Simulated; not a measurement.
# K2OsCl6, r2SCAN: a self-consistent calculation at fixed positions

Program: an electronic-structure code (development build), plane waves with its own PAW datasets. The cell is a known structure type with other elements put in, at an estimated volume. It was generated, and needn't be a real material.

## Input

Lengths are in Å, energies in eV and positions fractional. Keys for the starting density, mixing and convergence are left out.

```yaml
crystal:
  lattice:
    - [0.0, 4.987507, 4.987507]
    - [4.987507, 0.0, 4.987507]
    - [4.987507, 4.987507, 0.0]
  atoms:
    - { symbol: K, position: [0.25, 0.25, 0.25] }
    - { symbol: K, position: [0.75, 0.75, 0.75] }
    - { symbol: Os, position: [0.0, 0.0, 0.0] }
    - { symbol: Cl, position: [0.756, 0.244, 0.244] }
    - { symbol: Cl, position: [0.244, 0.756, 0.244] }
    - { symbol: Cl, position: [0.244, 0.756, 0.756] }
    - { symbol: Cl, position: [0.756, 0.244, 0.756] }
    - { symbol: Cl, position: [0.244, 0.244, 0.756] }
    - { symbol: Cl, position: [0.756, 0.756, 0.244] }
kpoints:
  mp_grid: { grid: [3, 3, 3], shift: [0.0, 0.0, 0.0] }
magnetization:
  spin_polarized: false
scf:
  occupations: { method: fermi_dirac }
  lower_state_search: "off"
hamiltonian:
  pseudopotentials: { kind: paw }
  xc: r2scan
basis:
  ecutwfc: 500
```

## Result

- Free energy: -20995.6815 eV per cell, -2332.8535 eV per atom (its zero depends on the PAW datasets)
- Energy extrapolated to zero smearing: -20995.5322 eV per cell
- Valence electrons: 76
- k-points at the start of the run: 4
- Spin: not polarised

Electrons near each atom are the smooth valence density's integral over a sphere (radii in Å: K 1.40, Os 1.40, Cl 1.28). The spheres may overlap, only waves up to 11 Å⁻¹ are summed, and the values aren't ionic charges.

| Atom | Electrons |
|---|---|
| K 1 | 7.77 |
| K 2 | 7.77 |
| Os 3 | 14.52 |
| Cl 4 | 6.20 |
| Cl 5 | 6.20 |
| Cl 6 | 6.20 |
| Cl 7 | 6.20 |
| Cl 8 | 6.20 |
| Cl 9 | 6.20 |

Long-wave Fourier components of the smooth valence density, as its integral over the cell times exp(-iG·r), in electrons:

| h k l | d, Å | Re | Im |
|---|---|---|---|
| 0 1 0 | 5.759 | 14.7 | 0.00 |
| 1 0 0 | 5.759 | 14.7 | 0.00 |
| 1 1 1 | 5.759 | 14.7 | 0.00 |
| 0 0 1 | 5.759 | 14.7 | 0.00 |
| 0 1 1 | 4.987 | 9.77 | 0.00 |
| 1 0 1 | 4.987 | 9.77 | 0.00 |
| 1 1 0 | 4.987 | 9.77 | 0.00 |
| 1 -1 0 | 3.527 | 13.1 | 0.00 |
| 0 1 -1 | 3.527 | 13.1 | 0.00 |
| 1 0 -1 | 3.527 | 13.1 | 0.00 |
| 1 2 1 | 3.527 | 13.1 | 0.00 |
| 2 1 1 | 3.527 | 13.1 | 0.00 |
| 1 1 2 | 3.527 | 13.1 | 0.00 |
| 0 1 2 | 3.008 | 8.70 | 0.00 |

This state isn't known to be the ground state.
